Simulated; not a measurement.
# Ba2P, a composed functional: a self-consistent calculation at fixed positions

Program: an electronic-structure code (development build), plane waves with its own PAW datasets. The cell is a known structure type with other elements put in, then strained and with its atoms displaced. It was generated, and needn't be a real material.

## Input

Lengths are in Å, energies in eV and positions fractional. Keys for the starting density, mixing and convergence are left out.

```yaml
crystal:
  lattice:
    - [0.05092, 4.100245, -0.006708]
    - [4.098135, 0.05092, -0.001774]
    - [2.077736, 2.087712, -7.415813]
  atoms:
    - { symbol: Ba, position: [0.304247, 0.278718, 0.329722] }
    - { symbol: Ba, position: [0.667421, 0.579913, 0.728891] }
    - { symbol: P, position: [0.952648, 0.910492, 0.006507] }
kpoints:
  mp_grid: { grid: [5, 5, 3], shift: [0.5, 0.5, 0.0] }
magnetization:
  spin_polarized: false
scf:
  occupations: { method: fermi_dirac }
  lower_state_search: "off"
hamiltonian:
  pseudopotentials: { kind: paw }
  xc: { exchange: { b88: 0.13, pbe: 0.87 }, correlation: vwn5 }
basis:
  ecutwfc: 420
```

## Result

- Free energy: -12807.3653 eV per cell, -4269.1218 eV per atom (its zero depends on the PAW datasets)
- Energy extrapolated to zero smearing: -12807.2823 eV per cell
- Valence electrons: 25
- k-points at the start of the run: 38
- Spin: not polarised

Electrons near each atom are the smooth valence density's integral over a sphere (radii in Å: Ba 1.40, P 1.39). The spheres may overlap, only waves up to 11 Å⁻¹ are summed, and the values aren't ionic charges.

| Atom | Electrons |
|---|---|
| Ba 1 | 7.36 |
| Ba 2 | 7.38 |
| P 3 | 4.17 |

Long-wave Fourier components of the smooth valence density, as its integral over the cell times exp(-iG·r), in electrons:

| h k l | d, Å | Re | Im |
|---|---|---|---|
| 0 0 1 | 7.412 | -0.43 | 0.74 |
| 1 0 1 | 3.954 | -4.54 | 1.44 |
| 0 1 1 | 3.950 | -3.20 | -0.09 |
| 0 1 0 | 3.948 | -2.88 | -0.93 |
| 1 0 0 | 3.948 | -1.43 | 0.54 |
| 0 0 2 | 3.706 | -4.37 | 2.55 |
| 1 0 2 | 3.160 | 8.20 | -1.34 |
| 0 1 2 | 3.155 | 8.83 | 1.49 |
| 0 1 -1 | 3.153 | 7.40 | 5.29 |
| 1 0 -1 | 3.150 | 9.06 | 2.67 |
| 1 1 1 | 2.935 | 7.21 | 3.45 |
| 1 -1 0 | 2.863 | 7.30 | -2.55 |
| 1 1 2 | 2.731 | 0.26 | 0.85 |
| 1 1 0 | 2.726 | -1.57 | -0.44 |

This state isn't known to be the ground state.
